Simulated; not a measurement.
# Sr4Bi2, r2SCAN with spin-orbit coupling: a self-consistent calculation at fixed positions

Program: an electronic-structure code (development build), plane waves with its own PAW datasets. The cell is strained, with displaced atoms. It was generated, and needn't be a real material.

## Input

Lengths are in Å, energies in eV and positions fractional. Keys for the starting density, mixing and convergence are left out.

```yaml
crystal:
  lattice:
    - [-0.040781, 5.019599, 0.056643]
    - [5.027461, -0.040781, -0.01683]
    - [2.523036, 2.389464, -9.094919]
  atoms:
    - { symbol: Sr, position: [0.507262, 0.976137, 0.036872] }
    - { symbol: Sr, position: [0.078547, 0.534987, 0.968481] }
    - { symbol: Sr, position: [0.336445, 0.377869, 0.339426] }
    - { symbol: Sr, position: [0.671946, 0.609593, 0.635155] }
    - { symbol: Bi, position: [0.125984, 0.118813, 0.749329] }
    - { symbol: Bi, position: [0.871263, 0.815026, 0.260827] }
kpoints:
  mp_grid: { grid: [4, 4, 2], shift: [0.5, 0.5, 0.0] }
magnetization:
  noncollinear: true
  spin_orbit: true
scf:
  occupations: { method: gaussian, width: 0.0115 }
hamiltonian:
  pseudopotentials: { kind: paw_fr }
  xc: r2scan
basis:
  ecutwfc: 500
```

## Result

- Free energy: -38962.4163 eV per cell, -6493.7360 eV per atom (its zero depends on the PAW datasets)
- Energy extrapolated to zero smearing: -38962.4163 eV per cell
- Valence electrons: 70
- k-points at the start of the run: 16
- Spin: spinor wavefunctions, with every site's spin moment under 0.01 μB

Electrons near each atom are the smooth valence density's integral over a sphere (radii in Å: Sr 1.40, Bi 1.40). The spheres may overlap, only waves up to 11 Å⁻¹ are summed, and the values aren't ionic charges.

| Atom | Electrons |
|---|---|
| Sr 1 | 8.09 |
| Sr 2 | 8.09 |
| Sr 3 | 8.00 |
| Sr 4 | 7.96 |
| Bi 5 | 13.06 |
| Bi 6 | 13.10 |

Long-wave Fourier components of the smooth valence density, as the integral over the cell of the density times exp(-iG·r), in electrons:

| h k l | d, Å | Re | Im |
|---|---|---|---|
| 0 0 1 | 9.113 | 5.92 | -1.12 |
| 1 0 0 | 4.866 | 8.41 | -2.64 |
| 0 1 1 | 4.854 | 16.9 | 2.70 |
| 0 1 0 | 4.838 | 2.70 | 4.93 |
| 1 0 1 | 4.811 | 10.3 | -0.70 |
| 0 0 2 | 4.556 | -14.0 | 0.39 |
| 1 0 -1 | 3.912 | -4.89 | -6.73 |
| 0 1 2 | 3.885 | -3.28 | -2.70 |
| 0 1 -1 | 3.861 | -5.01 | 0.04 |
| 1 0 2 | 3.828 | -3.13 | 4.71 |
| 1 -1 0 | 3.580 | 18.2 | -1.92 |
| 1 1 1 | 3.523 | 18.0 | 7.64 |
| 1 -1 -1 | 3.356 | -16.1 | 3.05 |
| 1 -1 1 | 3.310 | -16.0 | 3.14 |

A later search on this cell and these settings reached a lower state, so the state above isn't the ground state.
